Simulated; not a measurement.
# Rh2Si2La, PBE: a self-consistent calculation at fixed positions

Program: an electronic-structure code (development build), plane waves with its own PAW datasets. The cell is a known structure type with other elements put in, at an estimated volume. It was generated, and needn't be a real material.

## Input

Lengths are in Å, energies in eV and positions fractional. Keys for the starting density, mixing and convergence are left out.

```yaml
crystal:
  lattice:
    - [0.0, 4.039681, 0.0]
    - [4.039681, 0.0, 0.0]
    - [2.019841, 2.019841, -4.979258]
  atoms:
    - { symbol: Rh, position: [0.75, 0.25, 0.5] }
    - { symbol: Rh, position: [0.25, 0.75, 0.5] }
    - { symbol: Si, position: [0.375, 0.375, 0.25] }
    - { symbol: Si, position: [0.625, 0.625, 0.75] }
    - { symbol: La, position: [0.0, 0.0, 0.0] }
kpoints:
  mp_grid: { grid: [5, 5, 4], shift: [0.5, 0.5, 0.0] }
magnetization:
  spin_polarized: false
scf:
  occupations: { method: fermi_dirac }
  lower_state_search: "off"
hamiltonian:
  pseudopotentials: { kind: paw }
  xc: pbe
basis:
  ecutwfc: 420
```

## Result

- Free energy: -20332.5558 eV per cell, -4066.5112 eV per atom (its zero depends on the PAW datasets)
- Energy extrapolated to zero smearing: -20332.5134 eV per cell
- Valence electrons: 53
- k-points at the start of the run: 33
- Spin: not polarised

Electrons near each atom are the smooth valence density's integral over a sphere (radii in Å: Rh 1.40, Si 1.40, La 1.40). The spheres may overlap, only waves up to 11 Å⁻¹ are summed, and the values aren't ionic charges.

| Atom | Electrons |
|---|---|
| Rh 1 | 16.67 |
| Rh 2 | 16.67 |
| Si 3 | 4.00 |
| Si 4 | 4.00 |
| La 5 | 8.35 |

Long-wave Fourier components of the smooth valence density, as its integral over the cell times exp(-iG·r), in electrons:

| h k l | d, Å | Re | Im |
|---|---|---|---|
| 0 0 1 | 4.979 | -21.1 | 0.00 |
| 0 1 0 | 3.743 | 3.05 | 0.00 |
| 0 1 1 | 3.743 | 3.05 | 0.00 |
| 1 0 0 | 3.743 | 3.05 | 0.00 |
| 1 0 1 | 3.743 | 3.05 | 0.00 |
| 1 1 1 | 2.857 | -15.0 | 0.00 |
| 1 -1 0 | 2.857 | -15.0 | 0.00 |
| 0 1 2 | 2.565 | 3.82 | 0.00 |
| 0 1 -1 | 2.565 | 3.82 | 0.00 |
| 1 0 2 | 2.565 | 3.82 | 0.00 |
| 1 0 -1 | 2.565 | 3.82 | 0.00 |
| 0 0 2 | 2.490 | 19.3 | 0.00 |
| 1 1 2 | 2.478 | 20.4 | 0.00 |
| 1 1 0 | 2.478 | 20.4 | 0.00 |

This state isn't known to be the ground state.
